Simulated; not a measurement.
# RuGa, r2SCAN: a self-consistent calculation at fixed positions

Program: an electronic-structure code (development build), plane waves with its own PAW datasets. The cell is a known structure type with other elements put in, at an estimated volume. It was generated, and needn't be a real material.

## Input

Lengths are in Å, energies in eV and positions fractional. Keys for the starting density, mixing and convergence are left out.

```yaml
crystal:
  lattice:
    - [2.97303947, 0.0, 0.0]
    - [0.0, 2.97303947, 0.0]
    - [0.0, 0.0, 2.97303947]
  atoms:
    - { symbol: Ru, position: [0.5, 0.5, 0.5] }
    - { symbol: Ga, position: [0.0, 0.0, 0.0] }
kpoints:
  mp_grid: { grid: [6, 6, 6], shift: [0.0, 0.0, 0.0] }
magnetization:
  spin_polarized: false
scf:
  occupations: { method: gaussian, width: 0.034 }
  lower_state_search: "off"
hamiltonian:
  pseudopotentials: { kind: paw }
  xc: r2scan
basis:
  ecutwfc: 500
```

## Result

- Free energy: -9681.6067 eV per cell, -4840.8034 eV per atom (its zero depends on the PAW datasets)
- Energy extrapolated to zero smearing: -9681.6064 eV per cell
- Valence electrons: 29
- k-points at the start of the run: 20
- Spin: not polarised

Electrons near each atom are the smooth valence density's integral over a sphere (radii in Å: Ru 1.40, Ga 1.40). The spheres may overlap, only waves up to 11 Å⁻¹ are summed, and the values aren't ionic charges.

| Atom | Electrons |
|---|---|
| Ru 1 | 15.52 |
| Ga 2 | 12.67 |

Long-wave Fourier components of the smooth valence density, as its integral over the cell times exp(-iG·r), in electrons:

| h k l | d, Å | Re | Im |
|---|---|---|---|
| 0 0 1 | 2.973 | -0.59 | 0.00 |
| 0 1 0 | 2.973 | -0.59 | 0.00 |
| 1 0 0 | 2.973 | -0.59 | 0.00 |
| 0 1 1 | 2.102 | 13.4 | 0.00 |
| 0 1 -1 | 2.102 | 13.4 | 0.00 |
| 1 0 1 | 2.102 | 13.4 | 0.00 |
| 1 0 -1 | 2.102 | 13.4 | 0.00 |
| 1 1 0 | 2.102 | 13.4 | 0.00 |
| 1 -1 0 | 2.102 | 13.4 | 0.00 |
| 1 1 1 | 1.716 | 1.78 | 0.00 |
| 1 1 -1 | 1.716 | 1.78 | 0.00 |
| 1 -1 1 | 1.716 | 1.78 | 0.00 |
| 1 -1 -1 | 1.716 | 1.78 | 0.00 |
| 0 0 2 | 1.486 | 8.32 | 0.00 |

This state isn't known to be the ground state.
